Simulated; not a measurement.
# In2Ba2Zn2, a composed functional: a self-consistent calculation at fixed positions

Program: an electronic-structure code (development build), plane waves with its own PAW datasets. The cell is a known structure type with other elements put in, then strained and with its atoms displaced. It was generated, and needn't be a real material.

## Input

Lengths are in Å, energies in eV and positions fractional. Keys for the starting density, mixing and convergence are left out.

```yaml
crystal:
  lattice:
    - [2.237909, 3.92758, -0.011327]
    - [-2.252631, 3.93608, -0.009627]
    - [-0.003562, -0.025342, 9.428508]
  atoms:
    - { symbol: In, position: [0.259711, 0.340381, 0.255013] }
    - { symbol: In, position: [0.572439, 0.68074, 0.753405] }
    - { symbol: Ba, position: [0.9967, 0.975328, 0.042333] }
    - { symbol: Ba, position: [0.923978, 0.019734, 0.493672] }
    - { symbol: Zn, position: [0.308763, 0.290192, 0.751927] }
    - { symbol: Zn, position: [0.583376, 0.709766, 0.236917] }
kpoints:
  mp_grid: { grid: [3, 3, 1], shift: [0, 0, 0] }
magnetization:
  spin_polarized: false
scf:
  occupations: { method: fermi_dirac }
hamiltonian:
  pseudopotentials: { kind: paw }
  xc:
    exchange: pbe
    correlation: pbe
    exx: { coeff: 0.317, omega: 0.285 }
basis:
  ecutwfc: 420
```

## Result

The hybrid ran on the mesh above. Its free energy and density were then corrected to a 5×5×2 mesh, by adding the change that a PBE run showed between the two meshes.

- Free energy: -29755.1447 eV per cell, -4959.1908 eV per atom (its zero depends on the PAW datasets)
- Valence electrons: 70
- k-points at the start of the run: 5
- Spin: not polarised

Electrons near each atom are the smooth valence density's integral over a sphere (radii in Å: In 1.40, Ba 1.40, Zn 1.40). The spheres may overlap, only waves up to 11 Å⁻¹ are summed, and the values aren't ionic charges.

| Atom | Electrons |
|---|---|
| In 1 | 11.76 |
| In 2 | 11.64 |
| Ba 3 | 7.43 |
| Ba 4 | 7.39 |
| Zn 5 | 11.30 |
| Zn 6 | 11.42 |

Long-wave Fourier components of the smooth valence density, as its integral over the cell times exp(-iG·r), in electrons:

| h k l | d, Å | Re | Im |
|---|---|---|---|
| 0 0 1 | 9.428 | 0.68 | -2.63 |
| 0 0 2 | 4.714 | -29.4 | -3.02 |
| 1 1 0 | 3.932 | -8.27 | -4.81 |
| 0 1 0 | 3.906 | -3.57 | 0.74 |
| 1 0 0 | 3.893 | -11.1 | -6.92 |
| 1 1 -1 | 3.636 | 0.05 | -2.39 |
| 1 1 1 | 3.622 | -0.10 | -1.27 |
| 0 1 -1 | 3.611 | -3.03 | 2.60 |
| 0 1 1 | 3.606 | 2.42 | 1.95 |
| 1 0 -1 | 3.603 | -1.20 | 2.73 |
| 1 0 1 | 3.594 | 0.22 | -5.37 |
| 0 0 3 | 3.143 | -3.28 | -3.26 |
| 1 1 -2 | 3.027 | 22.8 | 9.60 |
| 1 1 2 | 3.011 | 20.3 | 6.34 |

This state isn't known to be the ground state.
